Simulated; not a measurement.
# Bi4Ta2Pt2, PBE with spin-orbit coupling: a self-consistent calculation at fixed positions

Program: an electronic-structure code (development build), plane waves with its own PAW datasets. The cell is a known structure type with other elements put in, at an estimated volume. It was generated, and needn't be a real material.

## Input

Lengths are in Å, energies in eV and positions fractional. Keys for the starting density, mixing and convergence are left out.

```yaml
crystal:
  lattice:
    - [4.333883, 0.0, 0.0]
    - [0.0, 4.333883, 0.0]
    - [0.0, 0.0, 9.284605]
  atoms:
    - { symbol: Bi, position: [0.25, 0.25, 0.8174] }
    - { symbol: Bi, position: [0.75, 0.75, 0.1826] }
    - { symbol: Ta, position: [0.75, 0.75, 0.7617] }
    - { symbol: Ta, position: [0.25, 0.25, 0.2383] }
    - { symbol: Bi, position: [0.75, 0.25, 0.5] }
    - { symbol: Bi, position: [0.25, 0.75, 0.5] }
    - { symbol: Pt, position: [0.75, 0.25, 0.0] }
    - { symbol: Pt, position: [0.25, 0.75, 0.0] }
kpoints:
  mp_grid: { grid: [4, 4, 2], shift: [0.0, 0.0, 0.5] }
magnetization:
  noncollinear: true
  spin_orbit: true
scf:
  occupations: { method: fermi_dirac }
hamiltonian:
  pseudopotentials: { kind: paw_fr }
  xc: pbe
basis:
  ecutwfc: 420
```

## Result

- Free energy: -94774.4215 eV per cell, -11846.8027 eV per atom (its zero depends on the PAW datasets)
- Energy extrapolated to zero smearing: -94774.3106 eV per cell
- Valence electrons: 122
- k-points at the start of the run: 6
- Spin: spinor wavefunctions, with every site's spin moment under 0.01 μB

Electrons near each atom are the smooth valence density's integral over a sphere (radii in Å: Bi 1.40, Ta 1.40, Pt 1.40). The spheres may overlap, only waves up to 11 Å⁻¹ are summed, and the values aren't ionic charges.

| Atom | Electrons |
|---|---|
| Bi 1 | 13.08 |
| Bi 2 | 13.08 |
| Ta 3 | 10.89 |
| Ta 4 | 10.89 |
| Bi 5 | 13.00 |
| Bi 6 | 13.00 |
| Pt 7 | 17.09 |
| Pt 8 | 17.09 |

Long-wave Fourier components of the smooth valence density, as its integral over the cell times exp(-iG·r), in electrons:

| h k l | d, Å | Re | Im |
|---|---|---|---|
| 0 0 1 | 9.285 | 19.4 | 0.00 |
| 0 0 2 | 4.642 | 17.7 | 0.00 |
| 0 1 1 | 3.927 | 1.47 | 0.00 |
| 0 1 -1 | 3.927 | -1.47 | 0.00 |
| 1 0 1 | 3.927 | 1.47 | 0.00 |
| 1 0 -1 | 3.927 | -1.47 | 0.00 |
| 0 1 2 | 3.168 | 10.5 | 0.00 |
| 0 1 -2 | 3.168 | -10.5 | 0.00 |
| 1 0 2 | 3.168 | 10.5 | 0.00 |
| 1 0 -2 | 3.168 | -10.5 | 0.00 |
| 0 0 3 | 3.095 | -12.5 | 0.00 |
| 1 1 0 | 3.064 | 8.98 | 0.00 |
| 1 -1 0 | 3.064 | -8.98 | 0.00 |
| 1 1 1 | 2.910 | -1.41 | 0.00 |

This state isn't known to be the ground state.
